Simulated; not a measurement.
# Ba3Mn2O8, a composed functional: a self-consistent calculation at fixed positions

Program: an electronic-structure code (development build), plane waves with its own PAW datasets. The cell matches entry 2008132 of the Crystallography Open Database, at 0.975 times its volume per atom.

## Input

Lengths are in Å, energies in eV and positions fractional. Keys for the starting density, mixing and convergence are left out.

```yaml
crystal:
  lattice:
    - [2.83139558, 1.63471408, 7.08794889]
    - [-2.83139558, 1.63471408, 7.08794889]
    - [0.0, -3.26941824, 7.08794889]
  atoms:
    - { symbol: Ba, position: [0.0, 0.0, 0.0] }
    - { symbol: Mn, position: [0.40708, 0.40708, 0.40708] }
    - { symbol: Mn, position: [0.59292, 0.59292, 0.59292] }
    - { symbol: Ba, position: [0.20692, 0.20692, 0.20692] }
    - { symbol: Ba, position: [0.79308, 0.79308, 0.79308] }
    - { symbol: O, position: [0.72713, 0.72713, 0.24188] }
    - { symbol: O, position: [0.24188, 0.72713, 0.72713] }
    - { symbol: O, position: [0.72713, 0.24188, 0.72713] }
    - { symbol: O, position: [0.75812, 0.27287, 0.27287] }
    - { symbol: O, position: [0.27287, 0.27287, 0.75812] }
    - { symbol: O, position: [0.27287, 0.75812, 0.27287] }
    - { symbol: O, position: [0.32914, 0.32914, 0.32914] }
    - { symbol: O, position: [0.67086, 0.67086, 0.67086] }
kpoints:
  mp_grid: { grid: [4, 4, 4], shift: [0.0, 0.0, 0.0] }
magnetization:
  spin_polarized: false
scf:
  occupations: { method: methfessel_paxton, width: 0.1844 }
  lower_state_search: "off"
hamiltonian:
  pseudopotentials: { kind: paw }
  xc: { exchange: r2scan, correlation: pbesol }
basis:
  ecutwfc: 500
```

## Result

- Free energy: -30309.2859 eV per cell, -2331.4835 eV per atom (its zero depends on the PAW datasets)
- Energy extrapolated to zero smearing: -30309.2651 eV per cell
- Valence electrons: 108
- k-points at the start of the run: 13
- Spin: not polarised

Electrons near each atom are the smooth valence density's integral over a sphere (radii in Å: Ba 1.40, Mn 1.40, O 0.95). The spheres may overlap, only waves up to 11 Å⁻¹ are summed, and the values aren't ionic charges.

| Atom | Electrons |
|---|---|
| Ba 1 | 7.36 |
| Mn 2 | 17.45 |
| Mn 3 | 17.45 |
| Ba 4 | 7.38 |
| Ba 5 | 7.38 |
| O 6 | 5.74 |
| O 7 | 5.74 |
| O 8 | 5.74 |
| O 9 | 5.74 |
| O 10 | 5.74 |
| O 11 | 5.74 |
| O 12 | 5.74 |
| O 13 | 5.74 |

Long-wave Fourier components of the smooth valence density, as its integral over the cell times exp(-iG·r), in electrons:

| h k l | d, Å | Re | Im |
|---|---|---|---|
| 1 1 1 | 7.088 | 1.34 | 0.00 |
| 0 1 0 | 4.779 | -19.1 | 0.00 |
| 1 0 0 | 4.779 | -19.1 | 0.00 |
| 0 0 1 | 4.779 | -19.1 | 0.00 |
| 1 1 0 | 4.453 | 10.4 | 0.00 |
| 0 1 1 | 4.453 | 10.4 | 0.00 |
| 1 0 1 | 4.453 | 10.4 | 0.00 |
| 1 2 1 | 3.605 | -19.1 | 0.00 |
| 2 1 1 | 3.605 | -19.1 | 0.00 |
| 1 1 2 | 3.605 | -19.1 | 0.00 |
| 2 2 2 | 3.544 | -29.2 | 0.00 |
| 2 2 1 | 3.213 | 22.2 | 0.00 |
| 1 2 2 | 3.213 | 22.2 | 0.00 |
| 2 1 2 | 3.213 | 22.2 | 0.00 |

This state isn't known to be the ground state.
